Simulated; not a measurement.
# Co8Tb4, PBE +U: a self-consistent calculation at fixed positions

Program: an electronic-structure code (development build), plane waves with its own PAW datasets. The cell matches entry 1525492 of the Crystallography Open Database, at 0.965 times its volume per atom.

## Input

Lengths are in Å, energies in eV and positions fractional. Keys for the starting density, mixing and convergence are left out.

```yaml
crystal:
  lattice:
    - [2.51525346, 1.45218578, 4.12455116]
    - [-5.03050692, 2.90437157, 8.24910233]
    - [0.0, -2.90436169, 4.12455116]
  atoms:
    - { symbol: Co, position: [0.5, 0.25, 0.0], spin: 3.0 }
    - { symbol: Co, position: [0.5, 0.75, 0.0], spin: 3.0 }
    - { symbol: Co, position: [0.0, 0.25, 0.5], spin: 3.0 }
    - { symbol: Co, position: [0.0, 0.75, 0.5], spin: 3.0 }
    - { symbol: Co, position: [0.5, 0.0, 0.5], spin: 3.0 }
    - { symbol: Co, position: [0.5, 0.5, 0.5], spin: 3.0 }
    - { symbol: Co, position: [0.5, 0.25, 0.5], spin: 3.0 }
    - { symbol: Co, position: [0.5, 0.75, 0.5], spin: 3.0 }
    - { symbol: Tb, position: [0.125, 0.0625, 0.125], spin: 6.0 }
    - { symbol: Tb, position: [0.125, 0.5625, 0.125], spin: 6.0 }
    - { symbol: Tb, position: [0.875, 0.4375, 0.875], spin: 6.0 }
    - { symbol: Tb, position: [0.875, 0.9375, 0.875], spin: 6.0 }
kpoints:
  mp_grid: { grid: [5, 3, 5], shift: [0.0, 0.0, 0.0] }
magnetization:
  spin_polarized: true
scf:
  occupations: { method: fermi_dirac, width: 0.0461 }
hamiltonian:
  pseudopotentials: { kind: paw }
  xc: pbe
  hubbard:
    projectors: all-electron-ortho-atomic
    sites: [{ species: Co, l: d, u_eff: 3.6 }]
basis:
  ecutwfc: 420
```

## Result

- Free energy: -80766.8937 eV per cell, -6730.5745 eV per atom (its zero depends on the PAW datasets)
- Energy extrapolated to zero smearing: -80766.8280 eV per cell
- Valence electrons: 212
- k-points at the start of the run: 38 (the crystal's symmetry wasn't imposed)
- Spin: collinear

Electrons near each atom are the smooth valence density's integral over a sphere (radii in Å: Co 1.39, Tb 1.40). The spheres may overlap, only waves up to 11 Å⁻¹ are summed, and the values aren't ionic charges. The spin moments are the program's own, from other spheres that don't overlap.

| Atom | Electrons | Spin moment, μB |
|---|---|---|
| Co 1 | 16.87 | 1.52 |
| Co 2 | 16.87 | 1.52 |
| Co 3 | 16.89 | 1.51 |
| Co 4 | 16.89 | 1.51 |
| Co 5 | 16.87 | 1.52 |
| Co 6 | 16.87 | 1.52 |
| Co 7 | 16.87 | 1.50 |
| Co 8 | 16.87 | 1.50 |
| Tb 9 | 16.97 | 5.63 |
| Tb 10 | 16.97 | 5.63 |
| Tb 11 | 16.97 | 5.63 |
| Tb 12 | 16.97 | 5.63 |

Long-wave Fourier components of the smooth valence density, as its integral over the cell times exp(-iG·r), in electrons:

| h k l | d, Å | Re | Im |
|---|---|---|---|
| 1 2 1 | 4.125 | 17.5 | 0.00 |
| 0 2 0 | 4.109 | -17.5 | 0.00 |
| 1 0 0 | 4.109 | -17.4 | 0.00 |
| 0 0 1 | 4.109 | -17.5 | 0.00 |
| 1 2 0 | 3.562 | 0.09 | 0.00 |
| 0 2 1 | 3.562 | -0.08 | 0.00 |
| 1 0 1 | 3.562 | 0.09 | 0.00 |
| 1 4 1 | 2.522 | -39.5 | 0.00 |
| 2 2 1 | 2.522 | -39.3 | 0.00 |
| 1 2 2 | 2.522 | -39.5 | 0.00 |
| 0 2 -1 | 2.515 | 39.4 | 0.00 |
| 1 0 -1 | 2.515 | 39.2 | 0.00 |
| 1 -2 0 | 2.515 | 39.2 | 0.00 |
| 2 4 1 | 2.152 | -64.2 | 0.00 |

A later search on this cell and these settings reached a state 1.6 meV per atom lower, so the state above isn't the ground state. An open f shell has many self-consistent states, and a run often ends in a higher one.
